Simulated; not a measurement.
# Pd2Tl4, PBE: a self-consistent calculation at fixed positions

Program: an electronic-structure code (development build), plane waves with its own PAW datasets. The cell matches entry 1524515 of the Crystallography Open Database, at 0.985 times its volume per atom.

## Input

Lengths are in Å, energies in eV and positions fractional. Keys for the starting density, mixing and convergence are left out.

```yaml
crystal:
  lattice:
    - [-3.33875353, 3.33875353, 2.85923052]
    - [3.33875353, -3.33875353, 2.85923052]
    - [3.33875353, 3.33875353, -2.85923052]
  atoms:
    - { symbol: Pd, position: [0.25, 0.25, 0.0] }
    - { symbol: Pd, position: [0.75, 0.75, 0.0] }
    - { symbol: Tl, position: [0.6656, 0.1656, 0.8312] }
    - { symbol: Tl, position: [0.1656, 0.3344, 0.5] }
    - { symbol: Tl, position: [0.3344, 0.8344, 0.1688] }
    - { symbol: Tl, position: [0.8344, 0.6656, 0.5] }
kpoints:
  mp_grid: { grid: [4, 4, 4], shift: [0.0, 0.0, 0.0] }
magnetization:
  spin_polarized: false
scf:
  occupations: { method: fermi_dirac }
hamiltonian:
  pseudopotentials: { kind: paw }
  xc: pbe
basis:
  ecutwfc: 420
```

## Result

- Free energy: -59722.7304 eV per cell, -9953.7884 eV per atom (its zero depends on the PAW datasets)
- Energy extrapolated to zero smearing: -59722.6549 eV per cell
- Valence electrons: 88
- k-points at the start of the run: 13
- Spin: not polarised

Electrons near each atom are the smooth valence density's integral over a sphere (radii in Å: Pd 1.40, Tl 1.40). The spheres may overlap, only waves up to 11 Å⁻¹ are summed, and the values aren't ionic charges.

| Atom | Electrons |
|---|---|
| Pd 1 | 17.33 |
| Pd 2 | 17.33 |
| Tl 3 | 11.34 |
| Tl 4 | 11.34 |
| Tl 5 | 11.34 |
| Tl 6 | 11.34 |

Long-wave Fourier components of the smooth valence density, as its integral over the cell times exp(-iG·r), in electrons:

| h k l | d, Å | Re | Im |
|---|---|---|---|
| 0 0 1 | 4.722 | 19.9 | 0.00 |
| 1 -1 0 | 4.722 | 19.9 | 0.00 |
| 1 -1 -1 | 3.339 | 10.3 | 0.00 |
| 1 -1 1 | 3.339 | 10.3 | 0.00 |
| 1 1 -1 | 2.859 | 3.69 | 0.00 |
| 0 1 1 | 2.647 | 17.9 | 0.00 |
| 0 1 -2 | 2.647 | -17.9 | 0.00 |
| 1 0 -2 | 2.647 | 17.9 | 0.00 |
| 1 -2 0 | 2.647 | -17.9 | 0.00 |
| 1 -2 1 | 2.647 | 17.9 | 0.00 |
| 2 -1 0 | 2.647 | 17.9 | 0.00 |
| 2 -1 -1 | 2.647 | -17.9 | 0.00 |
| 1 0 1 | 2.647 | -17.9 | 0.00 |
| 0 2 -1 | 2.446 | -24.7 | 0.00 |

This state isn't known to be the ground state.
